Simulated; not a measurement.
# Br2O2Sc2, r2SCANh: a self-consistent calculation at fixed positions

Program: an electronic-structure code (development build), plane waves with its own PAW datasets. The cell matches entry 2206575 of the Crystallography Open Database, at 1.045 times its volume per atom.

## Input

Lengths are in Å, energies in eV and positions fractional. Keys for the starting density, mixing and convergence are left out.

```yaml
crystal:
  lattice:
    - [3.603048, 0.0, 0.0]
    - [0.0, 4.012825, 0.0]
    - [0.0, 0.0, 8.828762]
  atoms:
    - { symbol: Br, position: [0.25, 0.25, 0.16758] }
    - { symbol: Br, position: [0.75, 0.75, 0.83242] }
    - { symbol: O, position: [0.75, 0.75, 0.4679] }
    - { symbol: O, position: [0.25, 0.25, 0.5321] }
    - { symbol: Sc, position: [0.75, 0.25, 0.39341] }
    - { symbol: Sc, position: [0.25, 0.75, 0.60659] }
kpoints:
  mp_grid: { grid: [4, 3, 1], shift: [0, 0, 0] }
magnetization:
  spin_polarized: false
scf:
  occupations: { method: fermi_dirac }
hamiltonian:
  pseudopotentials: { kind: paw }
  xc: r2scanh
basis:
  ecutwfc: 500
```

## Result

The hybrid ran on the mesh above. Its free energy and density were then corrected to a 5×5×2 mesh, by adding the change that an r2SCAN run showed between the two meshes.

- Free energy: -11015.9612 eV per cell, -1835.9935 eV per atom (its zero depends on the PAW datasets)
- Valence electrons: 48
- k-points at the start of the run: 6
- Spin: not polarised

Electrons near each atom are the smooth valence density's integral over a sphere (radii in Å: Br 1.40, O 0.95, Sc 1.40). The spheres may overlap, only waves up to 11 Å⁻¹ are summed, and the values aren't ionic charges.

| Atom | Electrons |
|---|---|
| Br 1 | 6.13 |
| Br 2 | 6.13 |
| O 3 | 5.77 |
| O 4 | 5.77 |
| Sc 5 | 9.67 |
| Sc 6 | 9.67 |

Long-wave Fourier components of the smooth valence density, as the integral over the cell of the density times exp(-iG·r), in electrons:

| h k l | d, Å | Re | Im |
|---|---|---|---|
| 0 0 1 | 8.829 | -20.8 | 0.00 |
| 0 0 2 | 4.414 | 8.72 | 0.00 |
| 0 1 1 | 3.653 | -13.6 | 0.00 |
| 0 1 -1 | 3.653 | 13.6 | 0.00 |
| 1 0 1 | 3.336 | 4.21 | 0.00 |
| 1 0 -1 | 3.336 | -4.21 | 0.00 |
| 0 1 2 | 2.969 | 3.74 | 0.00 |
| 0 1 -2 | 2.969 | -3.74 | 0.00 |
| 0 0 3 | 2.943 | -7.87 | 0.00 |
| 1 0 2 | 2.791 | -19.0 | 0.00 |
| 1 0 -2 | 2.791 | 19.0 | 0.00 |
| 1 1 0 | 2.681 | -1.69 | 0.00 |
| 1 -1 0 | 2.681 | 1.69 | 0.00 |
| 1 1 1 | 2.565 | -2.45 | 0.00 |

This state isn't known to be the ground state.
